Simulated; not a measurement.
# LiBa, PBE: a self-consistent calculation at fixed positions

Program: an electronic-structure code (development build), plane waves with its own PAW datasets. The system is an isolated atom, molecule or cluster in a periodic box.

## Input

Lengths are in Å, energies in eV and positions fractional. Keys for the starting density, mixing and convergence are left out.

```yaml
crystal:
  lattice:
    - [12.367638, 0.0, 0.0]
    - [0.0, 12.367638, 0.0]
    - [0.0, 0.0, 12.367638]
  atoms:
    - { symbol: Li, position: [0.5, 0.5, 0.359268264], spin: 0.5 }
    - { symbol: Ba, position: [0.5, 0.5, 0.640731736], spin: 0.5 }
kpoints:
  mp_grid: { grid: [1, 1, 1], shift: [0.0, 0.0, 0.0] }
magnetization:
  spin_polarized: true
scf:
  occupations: { method: gaussian, width: 0.056 }
hamiltonian:
  pseudopotentials: { kind: paw }
  xc: pbe
basis:
  ecutwfc: 420
```

## Result

- Free energy: -6151.2273 eV per cell, -3075.6136 eV per atom (its zero depends on the PAW datasets)
- Energy extrapolated to zero smearing: -6151.2273 eV per cell
- Valence electrons: 13
- k-points at the start of the run: 1
- Spin: collinear
- Total spin moment of the cell: about 1.0 μB

Electrons near each atom are the smooth valence density's integral over a sphere (radii in Å: Li 1.40, Ba 1.40). The spheres may overlap, only waves up to 11 Å⁻¹ are summed, and the values aren't ionic charges. The spin moments are the program's own, from other spheres that don't overlap.

| Atom | Electrons | Spin moment, μB |
|---|---|---|
| Li 1 | 2.31 | 0.14 |
| Ba 2 | 7.26 | 0.13 |

Long-wave Fourier components of the smooth valence density, as its integral over the cell times exp(-iG·r), in electrons:

| h k l | d, Å | Re | Im |
|---|---|---|---|
| 0 0 1 | 12.368 | -7.70 | 4.81 |
| 0 1 0 | 12.368 | -11.9 | 0.00 |
| 1 0 0 | 12.368 | -11.9 | 0.00 |
| 0 1 1 | 8.745 | 7.14 | -4.36 |
| 0 1 -1 | 8.745 | 7.14 | 4.36 |
| 1 0 1 | 8.745 | 7.14 | -4.36 |
| 1 0 -1 | 8.745 | 7.14 | 4.36 |
| 1 1 0 | 8.745 | 11.1 | 0.00 |
| 1 -1 0 | 8.745 | 11.1 | 0.00 |
| 1 1 1 | 7.141 | -6.66 | 3.99 |
| 1 1 -1 | 7.141 | -6.66 | -3.99 |
| 1 -1 1 | 7.141 | -6.66 | 3.99 |
| 1 -1 -1 | 7.141 | -6.66 | -3.99 |
| 0 0 2 | 6.184 | -1.67 | -4.55 |

This state isn't known to be the ground state.
